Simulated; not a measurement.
# SbOs3, PBE: a self-consistent calculation at fixed positions

Program: an electronic-structure code (development build), plane waves with its own PAW datasets. The cell is a known structure type with other elements put in, at an estimated volume. It was generated, and needn't be a real material.

## Input

Lengths are in Å, energies in eV and positions fractional. Keys for the starting density, mixing and convergence are left out.

```yaml
crystal:
  lattice:
    - [2.75227229, 0.0, 0.0]
    - [0.0, 4.80957231, 0.0]
    - [0.0, 0.0, 4.43677325]
  atoms:
    - { symbol: Sb, position: [0.0, 0.0, 0.0] }
    - { symbol: Os, position: [0.5, 0.5, 0.0], spin: 2, spin_axis: [1.0, 0.0, 0.0] }
    - { symbol: Os, position: [0.0, 0.65, 0.5], spin: 2, spin_axis: [-0.5, 0.86602, 0.0] }
    - { symbol: Os, position: [0.5, 0.17, 0.5], spin: 2, spin_axis: [-0.49999, -0.86603, 0.0] }
kpoints:
  mp_grid: { grid: [6, 4, 4], shift: [0.0, 0.5, 0.0] }
magnetization:
  noncollinear: true
  spin_orbit: false
scf:
  occupations: { method: fermi_dirac, width: 0.0144 }
hamiltonian:
  pseudopotentials: { kind: paw }
  xc: pbe
basis:
  ecutwfc: 420
```

## Result

- Free energy: -40635.2085 eV per cell, -10158.8021 eV per atom (its zero depends on the PAW datasets)
- Energy extrapolated to zero smearing: -40635.2073 eV per cell
- Valence electrons: 63
- k-points at the start of the run: 24
- Spin: spinor wavefunctions, with every site's spin moment under 0.01 μB

Electrons near each atom are the smooth valence density's integral over a sphere (radii in Å: Sb 1.40, Os 1.40). The spheres may overlap, only waves up to 11 Å⁻¹ are summed, and the values aren't ionic charges.

| Atom | Electrons |
|---|---|
| Sb 1 | 13.66 |
| Os 2 | 15.20 |
| Os 3 | 15.12 |
| Os 4 | 15.20 |

Long-wave Fourier components of the smooth valence density, as its integral over the cell times exp(-iG·r), in electrons:

| h k l | d, Å | Re | Im |
|---|---|---|---|
| 0 1 0 | 4.810 | -2.20 | -0.88 |
| 0 0 1 | 4.437 | -0.78 | 0.00 |
| 0 1 1 | 3.261 | 0.61 | 0.70 |
| 0 1 -1 | 3.261 | 0.61 | 0.70 |
| 1 0 0 | 2.752 | -0.08 | 0.00 |
| 0 2 0 | 2.405 | 8.19 | -12.4 |
| 1 1 0 | 2.389 | 6.65 | 11.5 |
| 1 -1 0 | 2.389 | 6.65 | -11.5 |
| 1 0 1 | 2.339 | 0.36 | 0.00 |
| 1 0 -1 | 2.339 | 0.36 | 0.00 |
| 0 0 2 | 2.218 | 24.8 | 0.00 |
| 0 2 1 | 2.114 | 16.5 | 10.1 |
| 0 2 -1 | 2.114 | 16.5 | 10.1 |
| 1 1 1 | 2.103 | 17.8 | -9.40 |

This state isn't known to be the ground state.
